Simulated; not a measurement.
# Sn4As2Pt2S, PBE: a self-consistent calculation at fixed positions

Program: an electronic-structure code (development build), plane waves with its own PAW datasets. The cell is a crystal's, with a point defect. It was generated, and needn't be a real material.

## Input

Lengths are in Å, energies in eV and positions fractional. Keys for the starting density, mixing and convergence are left out.

```yaml
crystal:
  lattice:
    - [4.579766, 0.027248, -0.004475]
    - [2.255743, -5.772013, 0.005074]
    - [0.00747, 0.00974, -7.627427]
  atoms:
    - { symbol: Sn, position: [0.12704, 0.732655, 0.979201] }
    - { symbol: Sn, position: [0.888573, 0.255042, 0.4688] }
    - { symbol: Sn, position: [0.866224, 0.293623, 0.032146] }
    - { symbol: Sn, position: [0.099774, 0.716765, 0.529645] }
    - { symbol: As, position: [0.414566, 0.169698, 0.765646] }
    - { symbol: As, position: [0.620211, 0.825307, 0.231594] }
    - { symbol: Pt, position: [0.691894, 0.608826, 0.728039] }
    - { symbol: Pt, position: [0.286463, 0.431428, 0.253961] }
    - { symbol: S, position: [0.495017, 0.093974, 0.463988] }
kpoints:
  mp_grid: { grid: [4, 3, 3], shift: [0.5, 0.5, 0.0] }
magnetization:
  spin_polarized: false
scf:
  occupations: { method: gaussian, width: 0.2182 }
  lower_state_search: "off"
hamiltonian:
  pseudopotentials: { kind: paw }
  xc: pbe
total_charge: 1
basis:
  ecutwfc: 420
```

## Result

- Free energy: -59767.3317 eV per cell, -6640.8146 eV per atom (its zero depends on the PAW datasets)
- Energy extrapolated to zero smearing: -59767.2628 eV per cell
- Valence electrons: 127
- k-points at the start of the run: 18
- Spin: not polarised

Electrons near each atom are the smooth valence density's integral over a sphere (radii in Å: Sn 1.40, As 1.40, Pt 1.40, S 1.32). The spheres may overlap, only waves up to 11 Å⁻¹ are summed, and the values aren't ionic charges.

| Atom | Electrons |
|---|---|
| Sn 1 | 12.07 |
| Sn 2 | 12.28 |
| Sn 3 | 12.03 |
| Sn 4 | 12.17 |
| As 5 | 13.70 |
| As 6 | 13.77 |
| Pt 7 | 16.79 |
| Pt 8 | 16.92 |
| S 9 | 5.57 |

Long-wave Fourier components of the smooth valence density, as its integral over the cell times exp(-iG·r), in electrons:

| h k l | d, Å | Re | Im |
|---|---|---|---|
| 0 0 1 | 7.627 | -4.69 | -2.27 |
| 0 1 0 | 5.785 | -17.2 | 1.08 |
| 0 1 -1 | 4.615 | -0.34 | 0.28 |
| 0 1 1 | 4.604 | -3.01 | 3.66 |
| 1 0 0 | 4.276 | -0.71 | 2.34 |
| 1 1 0 | 4.241 | -9.40 | 5.05 |
| 0 0 2 | 3.814 | -8.59 | -2.91 |
| 1 0 1 | 3.734 | -6.26 | -3.99 |
| 1 0 -1 | 3.725 | 6.70 | 1.45 |
| 1 1 1 | 3.708 | 12.7 | -2.59 |
| 1 1 -1 | 3.705 | -7.32 | -1.47 |
| 0 1 -2 | 3.188 | -0.94 | -7.16 |
| 0 1 2 | 3.180 | 14.3 | 0.88 |
| 1 -1 0 | 2.967 | -7.99 | 0.48 |

This state isn't known to be the ground state.
